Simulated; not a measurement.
# O8Zn2Ag4Ge2, PBE: a self-consistent calculation at fixed positions

Program: an electronic-structure code (development build), plane waves with its own PAW datasets. The cell is strained, with displaced atoms. It was generated, and needn't be a real material.

## Input

Lengths are in Å, energies in eV and positions fractional. Keys for the starting density, mixing and convergence are left out.

```yaml
crystal:
  lattice:
    - [6.989462, -0.022542, -0.023482]
    - [-0.017745, 5.569122, 0.017936]
    - [0.005035, 0.017511, 5.389294]
  atoms:
    - { symbol: O, position: [0.275108, 0.804764, 0.334557] }
    - { symbol: O, position: [0.762399, 0.192704, 0.850876] }
    - { symbol: Zn, position: [0.016069, 0.207738, 0.998196] }
    - { symbol: Zn, position: [0.533459, 0.859032, 0.525187] }
    - { symbol: O, position: [0.725236, 0.636937, 0.420269] }
    - { symbol: O, position: [0.26697, 0.337812, 0.966876] }
    - { symbol: O, position: [0.548771, 0.138228, 0.361422] }
    - { symbol: O, position: [0.075632, 0.853331, 0.866397] }
    - { symbol: Ag, position: [0.793272, 0.701972, 0.013073] }
    - { symbol: Ag, position: [0.245345, 0.308919, 0.495005] }
    - { symbol: Ge, position: [0.273706, 0.700083, 0.996905] }
    - { symbol: Ge, position: [0.773965, 0.340886, 0.506664] }
    - { symbol: O, position: [0.924396, 0.162864, 0.332282] }
    - { symbol: O, position: [0.415525, 0.837361, 0.843314] }
    - { symbol: Ag, position: [0.503668, 0.214652, 0.056184] }
    - { symbol: Ag, position: [0.991018, 0.792814, 0.540796] }
kpoints:
  mp_grid: { grid: [3, 3, 4], shift: [0.0, 0.5, 0.0] }
magnetization:
  spin_polarized: false
scf:
  occupations: { method: fermi_dirac }
  lower_state_search: "off"
hamiltonian:
  pseudopotentials: { kind: paw }
  xc: pbe
basis:
  ecutwfc: 420
```

## Result

- Free energy: -50116.5594 eV per cell, -3132.2850 eV per atom (its zero depends on the PAW datasets)
- Energy extrapolated to zero smearing: -50116.5199 eV per cell
- Valence electrons: 176
- k-points at the start of the run: 19
- Spin: not polarised

Electrons near each atom are the smooth valence density's integral over a sphere (radii in Å: O 0.95, Zn 1.40, Ag 1.40, Ge 1.40). The spheres may overlap, only waves up to 11 Å⁻¹ are summed, and the values aren't ionic charges.

| Atom | Electrons |
|---|---|
| O 1 | 5.59 |
| O 2 | 5.59 |
| Zn 3 | 11.86 |
| Zn 4 | 12.19 |
| O 5 | 5.76 |
| O 6 | 5.72 |
| O 7 | 5.90 |
| O 8 | 5.82 |
| Ag 9 | 17.91 |
| Ag 10 | 17.84 |
| Ge 11 | 15.26 |
| Ge 12 | 14.10 |
| O 13 | 5.73 |
| O 14 | 6.02 |
| Ag 15 | 19.15 |
| Ag 16 | 18.44 |

Long-wave Fourier components of the smooth valence density, as the integral over the cell of the density times exp(-iG·r), in electrons:

| h k l | d, Å | Re | Im |
|---|---|---|---|
| 1 0 0 | 6.989 | 3.25 | 0.72 |
| 0 1 0 | 5.569 | 6.40 | -0.70 |
| 0 0 1 | 5.389 | 1.05 | -3.02 |
| 1 -1 0 | 4.369 | -1.60 | -13.1 |
| 1 1 0 | 4.342 | -6.97 | 10.6 |
| 1 0 -1 | 4.273 | -9.51 | -12.9 |
| 1 0 1 | 4.263 | -5.13 | 3.57 |
| 0 1 1 | 3.885 | -11.5 | 2.20 |
| 0 1 -1 | 3.860 | 11.2 | -1.34 |
| 2 0 0 | 3.495 | -7.42 | 11.2 |
| 1 -1 -1 | 3.405 | 3.23 | 0.59 |
| 1 1 1 | 3.387 | 7.15 | 8.97 |
| 1 -1 1 | 3.383 | -3.17 | -1.17 |
| 1 1 -1 | 3.375 | 5.43 | 0.38 |

This state isn't known to be the ground state.
